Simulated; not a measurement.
# Nd4As4, r2SCAN: a self-consistent calculation at fixed positions

Program: an electronic-structure code (development build), plane waves with its own PAW datasets. The cell is strained, with displaced atoms. It was generated, and needn't be a real material.

## Input

Lengths are in Å, energies in eV and positions fractional. Keys for the starting density, mixing and convergence are left out.

```yaml
crystal:
  lattice:
    - [-3.041144, 6.131715, 3.101729]
    - [3.042208, -2.93674, 5.946286]
    - [3.06585, 3.054644, 0.047131]
  atoms:
    - { symbol: Nd, position: [0.002464, 0.004843, 0.002518] }
    - { symbol: Nd, position: [0.99899, 0.498632, 0.502619] }
    - { symbol: Nd, position: [0.497829, 0.745795, 0.757105] }
    - { symbol: Nd, position: [0.497912, 0.248026, 0.252806] }
    - { symbol: As, position: [0.249741, 0.37718, 0.880336] }
    - { symbol: As, position: [0.251351, 0.875229, 0.366179] }
    - { symbol: As, position: [0.754564, 0.125125, 0.630322] }
    - { symbol: As, position: [0.747476, 0.625478, 0.127571] }
kpoints:
  mp_grid: { grid: [3, 3, 4], shift: [0.0, 0.0, 0.0] }
magnetization:
  spin_polarized: false
scf:
  occupations: { method: fermi_dirac, width: 0.0127 }
  lower_state_search: standard
hamiltonian:
  pseudopotentials: { kind: paw }
  xc: r2scan
basis:
  ecutwfc: 500
```

## Result

- Free energy: -48840.4356 eV per cell, -6105.0545 eV per atom (its zero depends on the PAW datasets)
- Energy extrapolated to zero smearing: -48840.4051 eV per cell
- Valence electrons: 116
- k-points at the start of the run: 19
- Spin: not polarised

Electrons near each atom are the smooth valence density's integral over a sphere (radii in Å: Nd 1.40, As 1.40). The spheres may overlap, only waves up to 11 Å⁻¹ are summed, and the values aren't ionic charges.

| Atom | Electrons |
|---|---|
| Nd 1 | 11.43 |
| Nd 2 | 11.43 |
| Nd 3 | 11.43 |
| Nd 4 | 11.43 |
| As 5 | 14.22 |
| As 6 | 14.20 |
| As 7 | 14.20 |
| As 8 | 14.19 |

Long-wave Fourier components of the smooth valence density, as its integral over the cell times exp(-iG·r), in electrons:

| h k l | d, Å | Re | Im |
|---|---|---|---|
| 0 1 0 | 7.183 | -0.27 | -0.32 |
| 1 0 0 | 7.073 | 0.08 | -0.43 |
| 1 -1 0 | 5.547 | 0.38 | 0.84 |
| 1 1 0 | 4.651 | 0.53 | -0.96 |
| 1 0 1 | 4.149 | -1.44 | -0.33 |
| 0 0 1 | 4.127 | 1.17 | -0.61 |
| 0 1 1 | 3.694 | 0.69 | -0.23 |
| 1 -1 1 | 3.641 | -1.01 | 0.45 |
| 0 2 0 | 3.592 | 0.26 | -0.97 |
| 1 1 1 | 3.546 | -13.5 | 0.28 |
| 2 0 0 | 3.537 | -13.6 | 0.72 |
| 0 1 -1 | 3.473 | -13.7 | 0.77 |
| 1 -2 0 | 3.455 | -13.8 | -0.33 |
| 2 -1 0 | 3.418 | -0.55 | 0.94 |

This state isn't known to be the ground state.
